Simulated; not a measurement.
# Co2Ge4, PBE: a self-consistent calculation at fixed positions

Program: an electronic-structure code (development build), plane waves with its own PAW datasets. The cell is a known structure type with other elements put in, at an estimated volume. It was generated, and needn't be a real material.

## Input

Lengths are in Å, energies in eV and positions fractional. Keys for the starting density, mixing and convergence are left out.

```yaml
crystal:
  lattice:
    - [2.74613794, 2.74613794, 0.0]
    - [0.0, 2.74613794, 5.18601491]
    - [2.74613794, 0.0, 5.18601491]
  atoms:
    - { symbol: Co, position: [0.0, 0.0, 0.0], spin: 3, spin_axis: [0.25938, -0.36005, 0.89615] }
    - { symbol: Co, position: [0.5, 0.5, 0.5], spin: 3, spin_axis: [-0.20481, 0.85368, 0.47884] }
    - { symbol: Ge, position: [0.365, 0.135, 0.135] }
    - { symbol: Ge, position: [0.865, 0.635, 0.635] }
    - { symbol: Ge, position: [0.135, 0.365, 0.365] }
    - { symbol: Ge, position: [0.635, 0.865, 0.865] }
kpoints:
  mp_grid: { grid: [5, 5, 5], shift: [0.0, 0.5, 0.5] }
magnetization:
  noncollinear: true
  spin_orbit: false
scf:
  occupations: { method: fermi_dirac }
hamiltonian:
  pseudopotentials: { kind: paw }
  xc: pbe
basis:
  ecutwfc: 420
```

## Result

- Free energy: -27431.8535 eV per cell, -4571.9756 eV per atom (its zero depends on the PAW datasets)
- Energy extrapolated to zero smearing: -27431.8005 eV per cell
- Valence electrons: 90
- k-points at the start of the run: 18
- Spin: spinor wavefunctions
- Total spin moment of the cell: about (0.0, 0.2, 0.5) μB

Electrons near each atom are the smooth valence density's integral over a sphere (radii in Å: Co 1.39, Ge 1.40). The spheres may overlap, only waves up to 11 Å⁻¹ are summed, and the values aren't ionic charges. The spin moments are the program's own, under a smooth weight round each atom that overlaps its neighbours', so an atom can show some of a neighbour's spin and they needn't add up to the total.

| Atom | Electrons | Spin moment (x, y, z), μB |
|---|---|---|
| Co 1 | 17.44 | 0.01, 0.08, 0.23 |
| Co 2 | 17.44 | 0.01, 0.08, 0.23 |
| Ge 3 | 13.41 | 0.00, 0.00, 0.00 |
| Ge 4 | 13.41 | 0.00, 0.00, 0.00 |
| Ge 5 | 13.41 | 0.00, 0.00, 0.00 |
| Ge 6 | 13.41 | 0.00, 0.00, 0.00 |

Long-wave Fourier components of the smooth valence density, as its integral over the cell times exp(-iG·r), in electrons:

| h k l | d, Å | Re | Im |
|---|---|---|---|
| 0 1 1 | 5.186 | 24.4 | 0.00 |
| 1 0 1 | 2.746 | -12.5 | 0.00 |
| 1 1 0 | 2.746 | -12.5 | 0.00 |
| 0 2 2 | 2.593 | -10.9 | 0.00 |
| 1 0 -1 | 2.427 | 26.6 | 0.00 |
| 1 1 2 | 2.427 | 26.6 | 0.00 |
| 1 2 1 | 2.427 | 26.6 | 0.00 |
| 1 -1 0 | 2.427 | 26.6 | 0.00 |
| 0 1 -1 | 1.942 | 47.2 | 0.00 |
| 2 1 1 | 1.942 | 47.2 | 0.00 |
| 1 2 3 | 1.885 | 44.9 | 0.00 |
| 1 3 2 | 1.885 | 44.9 | 0.00 |
| 1 -2 -1 | 1.885 | 44.9 | 0.00 |
| 1 -1 -2 | 1.885 | 44.9 | 0.00 |

This state isn't known to be the ground state.
